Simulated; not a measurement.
# PbMn3N, a composed functional: a self-consistent calculation at fixed positions

Program: an electronic-structure code (development build), plane waves with its own PAW datasets. The cell is a known structure type with other elements put in, then strained and with its atoms displaced. It was generated, and needn't be a real material.

## Input

Lengths are in Å, energies in eV and positions fractional. Keys for the starting density, mixing and convergence are left out.

```yaml
crystal:
  lattice:
    - [4.189029, -0.019985, -0.010229]
    - [-0.019985, 4.176112, 0.007152]
    - [-0.010229, 0.007152, 4.148653]
  atoms:
    - { symbol: Pb, position: [0.037331, 0.013249, 0.988858] }
    - { symbol: Mn, position: [0.981846, 0.551992, 0.512208], spin: 4.5 }
    - { symbol: Mn, position: [0.508947, 0.984948, 0.512848], spin: 4.5 }
    - { symbol: Mn, position: [0.509995, 0.488649, 0.001316], spin: 4.5 }
    - { symbol: "N", position: [0.482814, 0.485632, 0.498759] }
kpoints:
  mp_grid: { grid: [3, 3, 3], shift: [0, 0, 0] }
magnetization:
  spin_polarized: true
scf:
  occupations: { method: fermi_dirac }
hamiltonian:
  pseudopotentials: { kind: paw }
  xc: { exchange: pbe, correlation: pbe, exx: { coeff: 0.167 } }
basis:
  ecutwfc: 420
```

## Result

The hybrid ran on the mesh above. Its free energy and density were then corrected to a 4×4×4 mesh, by adding the change that a PBE run showed between the two meshes.

- Free energy: -23985.6485 eV per cell, -4797.1297 eV per atom (its zero depends on the PAW datasets)
- Valence electrons: 64
- k-points at the start of the run: 14
- Spin: collinear
- Total spin moment of the cell: about 3.7 μB

Electrons near each atom are the smooth valence density's integral over a sphere (radii in Å: Pb 1.40, Mn 1.40, N 1.02). The spheres may overlap, only waves up to 11 Å⁻¹ are summed, and the values aren't ionic charges. The spin moments are the program's own, from other spheres that don't overlap.

| Atom | Electrons | Spin moment, μB |
|---|---|---|
| Pb 1 | 12.32 | -0.04 |
| Mn 2 | 14.42 | -3.59 |
| Mn 3 | 14.43 | 3.49 |
| Mn 4 | 14.43 | 3.49 |
| N 5 | 4.96 | -0.04 |

Long-wave Fourier components of the smooth valence density, as its integral over the cell times exp(-iG·r), in electrons:

| h k l | d, Å | Re | Im |
|---|---|---|---|
| 1 0 0 | 4.189 | -6.60 | 0.08 |
| 0 1 0 | 4.176 | -5.76 | 3.00 |
| 0 0 1 | 4.149 | -6.34 | 2.47 |
| 1 -1 0 | 2.972 | 1.47 | -5.32 |
| 1 0 -1 | 2.955 | 0.33 | -3.01 |
| 0 1 1 | 2.948 | -0.36 | -4.62 |
| 1 1 0 | 2.943 | 0.28 | 0.24 |
| 1 0 1 | 2.941 | 0.28 | -1.88 |
| 0 1 -1 | 2.938 | 0.23 | -6.01 |
| 1 -1 -1 | 2.423 | 28.4 | 1.41 |
| 1 -1 1 | 2.409 | 28.7 | -0.67 |
| 1 1 -1 | 2.402 | 29.0 | -2.66 |
| 1 1 1 | 2.399 | 29.0 | -4.87 |
| 2 0 0 | 2.094 | 29.6 | -1.66 |

This state isn't known to be the ground state.
